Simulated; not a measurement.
# HSnGaSr, PBE: a self-consistent calculation at fixed positions

Program: an electronic-structure code (development build), plane waves with its own PAW datasets. The cell is a known structure type with other elements put in, at an estimated volume. It was generated, and needn't be a real material.

## Input

Lengths are in Å, energies in eV and positions fractional. Keys for the starting density, mixing and convergence are left out.

```yaml
crystal:
  lattice:
    - [2.241269, 3.881987, 0.0]
    - [-2.241269, 3.881987, 0.0]
    - [0.0, 0.0, 5.078172]
  atoms:
    - { symbol: H, position: [0.6667, 0.6666, 0.964] }
    - { symbol: Sn, position: [0.3333, 0.3334, 0.4465] }
    - { symbol: Ga, position: [0.6667, 0.6666, 0.6164] }
    - { symbol: Sr, position: [0.0, 0.0, 0.0] }
kpoints:
  mp_grid: { grid: [5, 5, 4], shift: [0.0, 0.0, 0.0] }
magnetization:
  spin_polarized: false
scf:
  occupations: { method: gaussian, width: 0.0285 }
  lower_state_search: "off"
hamiltonian:
  pseudopotentials: { kind: paw }
  xc: pbe
basis:
  ecutwfc: 420
```

## Result

- Free energy: -13369.0764 eV per cell, -3342.2691 eV per atom (its zero depends on the PAW datasets)
- Energy extrapolated to zero smearing: -13369.0764 eV per cell
- Valence electrons: 38
- k-points at the start of the run: 33
- Spin: not polarised

Electrons near each atom are the smooth valence density's integral over a sphere (radii in Å: H 0.66, Sn 1.40, Ga 1.40, Sr 1.40). The spheres may overlap, only waves up to 11 Å⁻¹ are summed, and the values aren't ionic charges.

| Atom | Electrons |
|---|---|
| H 1 | 0.65 |
| Sn 2 | 12.34 |
| Ga 3 | 12.11 |
| Sr 4 | 8.02 |

Long-wave Fourier components of the smooth valence density, as its integral over the cell times exp(-iG·r), in electrons:

| h k l | d, Å | Re | Im |
|---|---|---|---|
| 0 0 1 | 5.078 | -11.0 | 3.96 |
| 0 1 0 | 3.882 | -4.61 | 0.99 |
| 1 0 0 | 3.882 | -4.60 | 0.99 |
| 1 1 0 | 3.882 | -4.60 | -0.99 |
| 0 1 1 | 3.084 | 3.88 | -0.26 |
| 0 1 -1 | 3.084 | 19.6 | 3.24 |
| 1 0 1 | 3.084 | 3.87 | -0.26 |
| 1 0 -1 | 3.084 | 19.6 | 3.24 |
| 1 1 1 | 3.084 | 19.6 | -3.24 |
| 1 1 -1 | 3.084 | 3.87 | 0.26 |
| 0 0 2 | 2.539 | 10.5 | -3.64 |
| 1 -1 0 | 2.241 | 17.0 | 0.00 |
| 1 2 0 | 2.241 | 17.0 | 0.00 |
| 2 1 0 | 2.241 | 17.0 | 0.00 |

This state isn't known to be the ground state.
